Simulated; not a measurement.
# Ca2Mg4Sb4, a composed functional: a self-consistent calculation at fixed positions

Program: an electronic-structure code (development build), plane waves with its own PAW datasets. The cell is strained, with displaced atoms. It was generated, and needn't be a real material.

## Input

Lengths are in Å, energies in eV and positions fractional. Keys for the starting density, mixing and convergence are left out.

```yaml
crystal:
  lattice:
    - [7.234588, 4.123537, -0.006031]
    - [-2.435846, 4.165654, 0.006333]
    - [4.825162, -0.014969, 7.837353]
  atoms:
    - { symbol: Ca, position: [0.000161, 0.974117, 0.999992] }
    - { symbol: Ca, position: [0.497466, 0.513994, 0.016584] }
    - { symbol: Mg, position: [0.323563, 0.332403, 0.651721] }
    - { symbol: Mg, position: [0.870488, 0.808713, 0.632658] }
    - { symbol: Mg, position: [0.135914, 0.227055, 0.38143] }
    - { symbol: Mg, position: [0.669741, 0.690337, 0.334012] }
    - { symbol: Sb, position: [0.020037, 0.568951, 0.233735] }
    - { symbol: Sb, position: [0.550656, 0.139613, 0.237973] }
    - { symbol: Sb, position: [0.448463, 0.87117, 0.75406] }
    - { symbol: Sb, position: [0.971401, 0.360341, 0.76408] }
kpoints:
  mp_grid: { grid: [3, 4, 3], shift: [0.0, 0.0, 0.0] }
magnetization:
  spin_polarized: false
scf:
  occupations: { method: methfessel_paxton, width: 0.1171 }
  lower_state_search: "off"
hamiltonian:
  pseudopotentials: { kind: paw }
  xc: { exchange: r2scan, correlation: pbesol }
basis:
  ecutwfc: 500
```

## Result

- Free energy: -37405.6059 eV per cell, -3740.5606 eV per atom (its zero depends on the PAW datasets)
- Energy extrapolated to zero smearing: -37405.6059 eV per cell
- Valence electrons: 120
- k-points at the start of the run: 19
- Spin: not polarised

Electrons near each atom are the smooth valence density's integral over a sphere (radii in Å: Ca 1.40, Mg 1.40, Sb 1.40). The spheres may overlap, only waves up to 11 Å⁻¹ are summed, and the values aren't ionic charges.

| Atom | Electrons |
|---|---|
| Ca 1 | 8.32 |
| Ca 2 | 8.25 |
| Mg 3 | 8.83 |
| Mg 4 | 8.68 |
| Mg 5 | 8.71 |
| Mg 6 | 8.83 |
| Sb 7 | 13.26 |
| Sb 8 | 13.23 |
| Sb 9 | 13.17 |
| Sb 10 | 13.28 |

Long-wave Fourier components of the smooth valence density, as the integral over the cell of the density times exp(-iG·r), in electrons:

| h k l | d, Å | Re | Im |
|---|---|---|---|
| 0 0 1 | 7.843 | -1.38 | -0.71 |
| 1 0 0 | 7.359 | 4.76 | 0.06 |
| 1 0 1 | 7.351 | 5.78 | 3.18 |
| 0 1 0 | 4.615 | -5.55 | -2.83 |
| 0 1 -1 | 4.609 | 2.42 | -3.04 |
| 1 0 -1 | 4.431 | -9.90 | -0.37 |
| 1 0 2 | 4.425 | 1.50 | -0.75 |
| 1 -1 1 | 4.195 | -23.8 | -0.82 |
| 2 0 1 | 4.163 | -19.6 | -0.90 |
| 1 1 0 | 4.155 | -28.4 | -1.34 |
| 0 0 2 | 3.922 | -36.3 | -3.37 |
| 1 -1 0 | 3.704 | 5.27 | 5.17 |
| 1 -1 2 | 3.695 | 31.7 | -4.45 |
| 2 0 0 | 3.680 | 39.3 | 1.03 |

This state isn't known to be the ground state.
